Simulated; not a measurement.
# Ge4Os2, PBE: a self-consistent calculation at fixed positions

Program: an electronic-structure code (development build), plane waves with its own PAW datasets. The cell is a known structure type with other elements put in, at an estimated volume. It was generated, and needn't be a real material.

## Input

Lengths are in Å, energies in eV and positions fractional. Keys for the starting density, mixing and convergence are left out.

```yaml
crystal:
  lattice:
    - [5.3183797, 0.0, 0.0]
    - [0.0, 5.98497617, 0.0]
    - [0.0, 0.0, 2.87509157]
  atoms:
    - { symbol: Ge, position: [0.18, 0.36, 0.0] }
    - { symbol: Ge, position: [0.82, 0.64, 0.0] }
    - { symbol: Ge, position: [0.68, 0.14, 0.5] }
    - { symbol: Ge, position: [0.32, 0.86, 0.5] }
    - { symbol: Os, position: [0.0, 0.0, 0.0], spin: 2, spin_axis: [-0.09912, 0.18507, 0.97771] }
    - { symbol: Os, position: [0.5, 0.5, 0.5], spin: 2, spin_axis: [0.49743, 0.69362, -0.52101] }
kpoints:
  mp_grid: { grid: [4, 3, 6], shift: [0.5, 0.0, 0.5] }
magnetization:
  noncollinear: true
  spin_orbit: false
scf:
  occupations: { method: methfessel_paxton, width: 0.0378 }
hamiltonian:
  pseudopotentials: { kind: paw }
  xc: pbe
basis:
  ecutwfc: 420
```

## Result

- Free energy: -39946.2739 eV per cell, -6657.7123 eV per atom (its zero depends on the PAW datasets)
- Energy extrapolated to zero smearing: -39946.2740 eV per cell
- Valence electrons: 88
- k-points at the start of the run: 12
- Spin: spinor wavefunctions, with every site's spin moment under 0.01 μB

Electrons near each atom are the smooth valence density's integral over a sphere (radii in Å: Ge 1.40, Os 1.40). The spheres may overlap, only waves up to 11 Å⁻¹ are summed, and the values aren't ionic charges.

| Atom | Electrons |
|---|---|
| Ge 1 | 13.49 |
| Ge 2 | 13.49 |
| Ge 3 | 13.49 |
| Ge 4 | 13.49 |
| Os 5 | 15.48 |
| Os 6 | 15.48 |

Long-wave Fourier components of the smooth valence density, as its integral over the cell times exp(-iG·r), in electrons:

| h k l | d, Å | Re | Im |
|---|---|---|---|
| 1 1 0 | 3.975 | 11.0 | 0.00 |
| 1 -1 0 | 3.975 | 11.0 | 0.00 |
| 0 2 0 | 2.993 | 11.0 | 0.00 |
| 2 0 0 | 2.659 | -7.01 | 0.00 |
| 1 2 0 | 2.608 | 31.5 | 0.00 |
| 1 -2 0 | 2.608 | -31.5 | 0.00 |
| 0 1 1 | 2.592 | -7.03 | 0.00 |
| 0 1 -1 | 2.592 | -7.03 | 0.00 |
| 1 0 1 | 2.529 | 29.7 | 0.00 |
| 1 0 -1 | 2.529 | 29.7 | 0.00 |
| 2 1 0 | 2.430 | -20.1 | 0.00 |
| 2 -1 0 | 2.430 | 20.1 | 0.00 |
| 1 1 1 | 2.330 | -22.8 | 0.00 |
| 1 1 -1 | 2.330 | -22.8 | 0.00 |

This state isn't known to be the ground state.
